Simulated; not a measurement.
# F6MoNa, PBE +U: a self-consistent calculation at fixed positions

Program: an electronic-structure code (development build), plane waves with its own PAW datasets. The cell is strained, with displaced atoms. It was generated, and needn't be a real material.

## Input

Lengths are in Å, energies in eV and positions fractional. Keys for the starting density, mixing and convergence are left out.

```yaml
crystal:
  lattice:
    - [0.022436, 4.090559, 4.158054]
    - [4.072972, 0.065195, 4.115295]
    - [4.088321, 4.063148, 0.049846]
  atoms:
    - { symbol: F, position: [0.784428, 0.208958, 0.208062] }
    - { symbol: F, position: [0.214969, 0.785302, 0.205343] }
    - { symbol: F, position: [0.201738, 0.790799, 0.790738] }
    - { symbol: F, position: [0.781525, 0.211411, 0.786771] }
    - { symbol: F, position: [0.21556, 0.213611, 0.789397] }
    - { symbol: F, position: [0.789231, 0.77674, 0.219819] }
    - { symbol: Mo, position: [0.001412, 0.000539, 0.002684] }
    - { symbol: Na, position: [0.500544, 0.501762, 0.501574] }
kpoints:
  mp_grid: { grid: [4, 4, 4], shift: [0.5, 0.5, 0.5] }
magnetization:
  spin_polarized: true
scf:
  occupations: { method: cold, width: 0.0479 }
hamiltonian:
  pseudopotentials: { kind: paw }
  xc: pbe
  hubbard:
    projectors: all-electron-ortho-atomic
    sites: [{ species: Mo, l: d, u_eff: 3.25 }]
    double_counting: amf
basis:
  ecutwfc: 420
```

## Result

- Free energy: -11294.2028 eV per cell, -1411.7754 eV per atom (its zero depends on the PAW datasets)
- Energy extrapolated to zero smearing: -11294.2028 eV per cell
- Valence electrons: 65
- k-points at the start of the run: 32
- Spin: collinear
- Total spin moment of the cell: about -1.0 μB

Electrons near each atom are the smooth valence density's integral over a sphere (radii in Å: F 0.96, Mo 1.40, Na 1.40). The spheres may overlap, only waves up to 11 Å⁻¹ are summed, and the values aren't ionic charges. The spin moments are the program's own, from other spheres that don't overlap.

| Atom | Electrons | Spin moment, μB |
|---|---|---|
| F 1 | 6.91 | -0.01 |
| F 2 | 6.92 | -0.05 |
| F 3 | 6.88 | -0.02 |
| F 4 | 6.85 | -0.05 |
| F 5 | 6.85 | -0.05 |
| F 6 | 6.83 | -0.05 |
| Mo 7 | 16.37 | -0.36 |
| Na 8 | 8.30 | 0.00 |

Eigenvalues of the Hubbard occupation matrices (spin up; spin down):

- Mo 7 4d: 0.27 0.30 0.30 0.34 0.35; 0.29 0.30 0.34 0.35 0.95

Long-wave Fourier components of the smooth valence density, as the integral over the cell of the density times exp(-iG·r), in electrons:

| h k l | d, Å | Re | Im |
|---|---|---|---|
| 1 1 1 | 4.758 | 11.6 | 0.23 |
| 1 0 0 | 4.723 | 11.6 | 0.10 |
| 0 0 1 | 4.681 | 11.9 | -0.04 |
| 0 1 0 | 4.657 | 11.3 | 0.16 |
| 1 1 0 | 4.111 | 30.3 | 0.42 |
| 0 1 1 | 4.069 | 30.9 | 0.06 |
| 1 0 1 | 4.043 | 30.4 | -0.69 |
| 2 1 1 | 2.916 | 5.08 | 0.25 |
| 1 2 1 | 2.894 | 5.36 | -0.48 |
| 1 0 -1 | 2.890 | 5.53 | -0.55 |
| 1 1 2 | 2.882 | 5.66 | -2.17 |
| 1 -1 0 | 2.855 | 5.55 | -0.88 |
| 0 1 -1 | 2.850 | 5.11 | -0.39 |
| 2 2 1 | 2.492 | -1.36 | 0.34 |

This state isn't known to be the ground state.
